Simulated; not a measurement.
# Sr2Au2Bi2, PBE: a self-consistent calculation at fixed positions

Program: an electronic-structure code (development build), plane waves with its own PAW datasets. The cell is a known structure type with other elements put in, at an estimated volume. It was generated, and needn't be a real material.

## Input

Lengths are in Å, energies in eV and positions fractional. Keys for the starting density, mixing and convergence are left out.

```yaml
crystal:
  lattice:
    - [4.93265, 0.0, 0.0]
    - [-2.466325, 4.2718, 0.0]
    - [0.0, 0.0, 8.578522]
  atoms:
    - { symbol: Sr, position: [0.0, 0.0, 0.0] }
    - { symbol: Sr, position: [0.0, 0.0, 0.5] }
    - { symbol: Au, position: [0.3333, 0.6667, 0.25] }
    - { symbol: Au, position: [0.6666, 0.3333, 0.75] }
    - { symbol: Bi, position: [0.3333, 0.6667, 0.75] }
    - { symbol: Bi, position: [0.6666, 0.3333, 0.25] }
kpoints:
  mp_grid: { grid: [4, 4, 2], shift: [0.0, 0.0, 0.0] }
magnetization:
  spin_polarized: false
scf:
  occupations: { method: fermi_dirac }
  lower_state_search: "off"
hamiltonian:
  pseudopotentials: { kind: paw }
  xc: pbe
basis:
  ecutwfc: 420
```

## Result

- Free energy: -58184.5383 eV per cell, -9697.4231 eV per atom (its zero depends on the PAW datasets)
- Energy extrapolated to zero smearing: -58184.5225 eV per cell
- Valence electrons: 88
- k-points at the start of the run: 14
- Spin: not polarised

Electrons near each atom are the smooth valence density's integral over a sphere (radii in Å: Sr 1.40, Au 1.40, Bi 1.40). The spheres may overlap, only waves up to 11 Å⁻¹ are summed, and the values aren't ionic charges.

| Atom | Electrons |
|---|---|
| Sr 1 | 7.99 |
| Sr 2 | 7.99 |
| Au 3 | 17.83 |
| Au 4 | 17.83 |
| Bi 5 | 12.95 |
| Bi 6 | 12.95 |

Long-wave Fourier components of the smooth valence density, as its integral over the cell times exp(-iG·r), in electrons:

| h k l | d, Å | Re | Im |
|---|---|---|---|
| 0 0 2 | 4.289 | -38.1 | 0.00 |
| 1 0 0 | 4.272 | -12.8 | -0.01 |
| 1 -1 0 | 4.272 | -12.8 | -0.01 |
| 0 1 0 | 4.272 | -12.8 | 0.00 |
| 1 0 1 | 3.824 | -7.09 | 0.00 |
| 1 0 -1 | 3.824 | 7.09 | 0.00 |
| 1 -1 1 | 3.824 | 7.09 | 0.00 |
| 1 -1 -1 | 3.824 | -7.09 | 0.00 |
| 0 1 1 | 3.824 | 7.09 | 0.00 |
| 0 1 -1 | 3.824 | -7.09 | 0.00 |
| 1 0 2 | 3.027 | 29.0 | 0.01 |
| 1 0 -2 | 3.027 | 29.0 | 0.01 |
| 1 -1 2 | 3.027 | 29.0 | 0.01 |
| 1 -1 -2 | 3.027 | 29.0 | 0.01 |

This state isn't known to be the ground state.
